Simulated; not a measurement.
# Ni2Ti2Bi6, PBE: a self-consistent calculation at fixed positions

Program: an electronic-structure code (development build), plane waves with its own PAW datasets. The cell is disordered. It was generated, and needn't be a real material.

## Input

Lengths are in Å, energies in eV and positions fractional. Keys for the starting density, mixing and convergence are left out.

```yaml
crystal:
  lattice:
    - [7.028765, 0.897074, 2.420689]
    - [0.136717, 5.631622, -1.210997]
    - [-0.48104, -0.427546, 7.185935]
  atoms:
    - { symbol: Ni, position: [0.402756, 0.437704, 0.242759] }
    - { symbol: Ni, position: [0.402967, 0.832425, 0.596604] }
    - { symbol: Ti, position: [0.770427, 0.584134, 0.235958] }
    - { symbol: Ti, position: [0.604926, 0.940855, 0.963978] }
    - { symbol: Bi, position: [0.630044, 0.154865, 0.409168] }
    - { symbol: Bi, position: [0.162475, 0.077814, 0.173708] }
    - { symbol: Bi, position: [0.419952, 0.466212, 0.839648] }
    - { symbol: Bi, position: [0.061671, 0.768915, 0.461038] }
    - { symbol: Bi, position: [0.841546, 0.266107, 0.733802] }
    - { symbol: Bi, position: [0.030449, 0.707762, 0.870557] }
kpoints:
  mp_grid: { grid: [3, 4, 3], shift: [0.0, 0.5, 0.0] }
magnetization:
  spin_polarized: false
scf:
  occupations: { method: fermi_dirac }
  lower_state_search: "off"
hamiltonian:
  pseudopotentials: { kind: paw }
  xc: pbe
basis:
  ecutwfc: 420
```

## Result

- Free energy: -91053.0964 eV per cell, -9105.3096 eV per atom (its zero depends on the PAW datasets)
- Energy extrapolated to zero smearing: -91052.8881 eV per cell
- Valence electrons: 150
- k-points at the start of the run: 18
- Spin: not polarised

Electrons near each atom are the smooth valence density's integral over a sphere (radii in Å: Ni 1.38, Ti 1.40, Bi 1.40). The spheres may overlap, only waves up to 11 Å⁻¹ are summed, and the values aren't ionic charges.

| Atom | Electrons |
|---|---|
| Ni 1 | 17.22 |
| Ni 2 | 17.07 |
| Ti 3 | 10.43 |
| Ti 4 | 10.43 |
| Bi 5 | 12.82 |
| Bi 6 | 12.78 |
| Bi 7 | 12.80 |
| Bi 8 | 12.85 |
| Bi 9 | 12.85 |
| Bi 10 | 12.89 |

Long-wave Fourier components of the smooth valence density, as its integral over the cell times exp(-iG·r), in electrons:

| h k l | d, Å | Re | Im |
|---|---|---|---|
| 1 0 0 | 7.164 | -16.5 | -6.70 |
| 0 0 1 | 6.666 | -4.85 | -3.89 |
| 1 0 1 | 5.759 | -0.90 | 5.78 |
| 0 1 0 | 5.488 | -3.64 | 10.1 |
| 0 1 -1 | 5.034 | 2.57 | -9.92 |
| 1 1 0 | 4.709 | 20.1 | 13.8 |
| 1 0 -1 | 4.310 | 7.85 | -3.57 |
| 1 -1 1 | 4.275 | 7.89 | -28.8 |
| 1 -1 0 | 4.073 | -7.79 | -8.90 |
| 1 1 -1 | 3.978 | -18.8 | -2.45 |
| 0 1 1 | 3.728 | -19.1 | -0.64 |
| 1 1 1 | 3.727 | -6.26 | 11.0 |
| 2 0 1 | 3.609 | -18.5 | 8.52 |
| 2 0 0 | 3.582 | 15.9 | 10.5 |

This state isn't known to be the ground state.
